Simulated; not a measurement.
# RhK2F6, r2SCAN: a self-consistent calculation at fixed positions

Program: an electronic-structure code (development build), plane waves with its own PAW datasets. The cell is a known structure type with other elements put in, at an estimated volume. It was generated, and needn't be a real material.

## Input

Lengths are in Å, energies in eV and positions fractional. Keys for the starting density, mixing and convergence are left out.

```yaml
crystal:
  lattice:
    - [0.0, 4.11228863, 4.11228863]
    - [4.11228863, 0.0, 4.11228863]
    - [4.11228863, 4.11228863, 0.0]
  atoms:
    - { symbol: Rh, position: [0.0, 0.0, 0.0], spin: 5.0 }
    - { symbol: K, position: [0.25, 0.25, 0.25] }
    - { symbol: K, position: [0.75, 0.75, 0.75] }
    - { symbol: F, position: [0.772927264, 0.227072736, 0.227072736] }
    - { symbol: F, position: [0.227072736, 0.772927264, 0.772927264] }
    - { symbol: F, position: [0.227072736, 0.772927264, 0.227072736] }
    - { symbol: F, position: [0.772927264, 0.227072736, 0.772927264] }
    - { symbol: F, position: [0.227072736, 0.227072736, 0.772927264] }
    - { symbol: F, position: [0.772927264, 0.772927264, 0.227072736] }
kpoints:
  mp_grid: { grid: [4, 4, 4], shift: [0.0, 0.0, 0.0] }
magnetization:
  spin_polarized: true
scf:
  occupations: { method: gaussian, width: 0.0138 }
hamiltonian:
  pseudopotentials: { kind: paw }
  xc: r2scan
basis:
  ecutwfc: 500
```

## Result

- Free energy: -14363.1302 eV per cell, -1595.9034 eV per atom (its zero depends on the PAW datasets)
- Energy extrapolated to zero smearing: -14363.1302 eV per cell
- Valence electrons: 77
- k-points at the start of the run: 36 (the crystal's symmetry wasn't imposed)
- Spin: collinear
- Total spin moment of the cell: about 1.0 μB

Electrons near each atom are the smooth valence density's integral over a sphere (radii in Å: Rh 1.40, K 1.40, F 0.96). The spheres may overlap, only waves up to 11 Å⁻¹ are summed, and the values aren't ionic charges. The spin moments are the program's own, from other spheres that don't overlap.

| Atom | Electrons | Spin moment, μB |
|---|---|---|
| Rh 1 | 17.56 | 0.57 |
| K 2 | 7.81 | 0.00 |
| K 3 | 7.81 | 0.00 |
| F 4 | 6.76 | 0.04 |
| F 5 | 6.76 | 0.04 |
| F 6 | 6.76 | 0.04 |
| F 7 | 6.76 | 0.04 |
| F 8 | 6.76 | 0.04 |
| F 9 | 6.76 | 0.04 |

Long-wave Fourier components of the smooth valence density, as the integral over the cell of the density times exp(-iG·r), in electrons:

| h k l | d, Å | Re | Im |
|---|---|---|---|
| 0 0 1 | 4.748 | 19.0 | 0.00 |
| 0 1 0 | 4.748 | 19.0 | 0.00 |
| 1 0 0 | 4.748 | 19.0 | 0.00 |
| 1 1 1 | 4.748 | 19.0 | 0.00 |
| 0 1 1 | 4.112 | 13.0 | 0.00 |
| 1 0 1 | 4.112 | 13.0 | 0.00 |
| 1 1 0 | 4.112 | 13.0 | 0.00 |
| 0 1 -1 | 2.908 | 10.1 | 0.00 |
| 1 0 -1 | 2.908 | 9.99 | 0.00 |
| 1 1 2 | 2.908 | 9.99 | 0.00 |
| 1 2 1 | 2.908 | 10.1 | 0.00 |
| 1 -1 0 | 2.908 | 10.1 | 0.00 |
| 2 1 1 | 2.908 | 9.99 | 0.00 |
| 0 1 2 | 2.480 | 7.41 | 0.00 |

This state isn't known to be the ground state.
